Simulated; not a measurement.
# Se4Au2Ni2, a composed functional: a self-consistent calculation at fixed positions

Program: an electronic-structure code (development build), plane waves with its own PAW datasets. The cell is a known structure type with other elements put in, at an estimated volume. It was generated, and needn't be a real material.

## Input

Lengths are in Å, energies in eV and positions fractional. Keys for the starting density, mixing and convergence are left out.

```yaml
crystal:
  lattice:
    - [4.304281, 0.0, 0.0]
    - [0.0, 4.304281, 0.0]
    - [0.0, 0.0, 8.640625]
  atoms:
    - { symbol: Se, position: [0.75, 0.25, 0.5] }
    - { symbol: Se, position: [0.25, 0.75, 0.5] }
    - { symbol: Se, position: [0.25, 0.25, 0.1528] }
    - { symbol: Se, position: [0.75, 0.75, 0.8472] }
    - { symbol: Au, position: [0.25, 0.25, 0.8048] }
    - { symbol: Au, position: [0.75, 0.75, 0.1952] }
    - { symbol: Ni, position: [0.25, 0.25, 0.4135] }
    - { symbol: Ni, position: [0.75, 0.75, 0.5865] }
kpoints:
  mp_grid: { grid: [3, 3, 1], shift: [0, 0, 0] }
magnetization:
  spin_polarized: false
scf:
  occupations: { method: fermi_dirac }
hamiltonian:
  pseudopotentials: { kind: paw }
  xc: { exchange: pbesol, correlation: pbesol, exx: { coeff: 0.151 } }
basis:
  ecutwfc: 420
```

## Result

The hybrid ran on the mesh above. Its free energy and density were then corrected to a 4×4×2 mesh, by adding the change that a PBEsol run showed between the two meshes.

- Free energy: -59409.8272 eV per cell, -7426.2284 eV per atom (its zero depends on the PAW datasets)
- Valence electrons: 138
- k-points at the start of the run: 3
- Spin: not polarised

Electrons near each atom are the smooth valence density's integral over a sphere (radii in Å: Se 1.40, Au 1.40, Ni 1.38). The spheres may overlap, only waves up to 11 Å⁻¹ are summed, and the values aren't ionic charges.

| Atom | Electrons |
|---|---|
| Se 1 | 15.35 |
| Se 2 | 15.35 |
| Se 3 | 14.80 |
| Se 4 | 14.80 |
| Au 5 | 17.57 |
| Au 6 | 17.57 |
| Ni 7 | 18.29 |
| Ni 8 | 18.29 |

Long-wave Fourier components of the smooth valence density, as its integral over the cell times exp(-iG·r), in electrons:

| h k l | d, Å | Re | Im |
|---|---|---|---|
| 0 0 1 | 8.641 | -30.4 | 0.00 |
| 0 0 2 | 4.320 | 8.52 | 0.00 |
| 0 1 1 | 3.853 | -9.45 | 0.00 |
| 0 1 -1 | 3.853 | 9.45 | 0.00 |
| 1 0 1 | 3.853 | -9.45 | 0.00 |
| 1 0 -1 | 3.853 | 9.45 | 0.00 |
| 0 1 2 | 3.049 | 18.9 | 0.00 |
| 0 1 -2 | 3.049 | -18.9 | 0.00 |
| 1 0 2 | 3.049 | 18.9 | 0.00 |
| 1 0 -2 | 3.049 | -18.9 | 0.00 |
| 1 1 0 | 3.044 | -51.0 | 0.00 |
| 1 -1 0 | 3.044 | 51.0 | 0.00 |
| 0 0 3 | 2.880 | -59.1 | 0.00 |
| 1 1 1 | 2.871 | -17.8 | 0.00 |

This state isn't known to be the ground state.
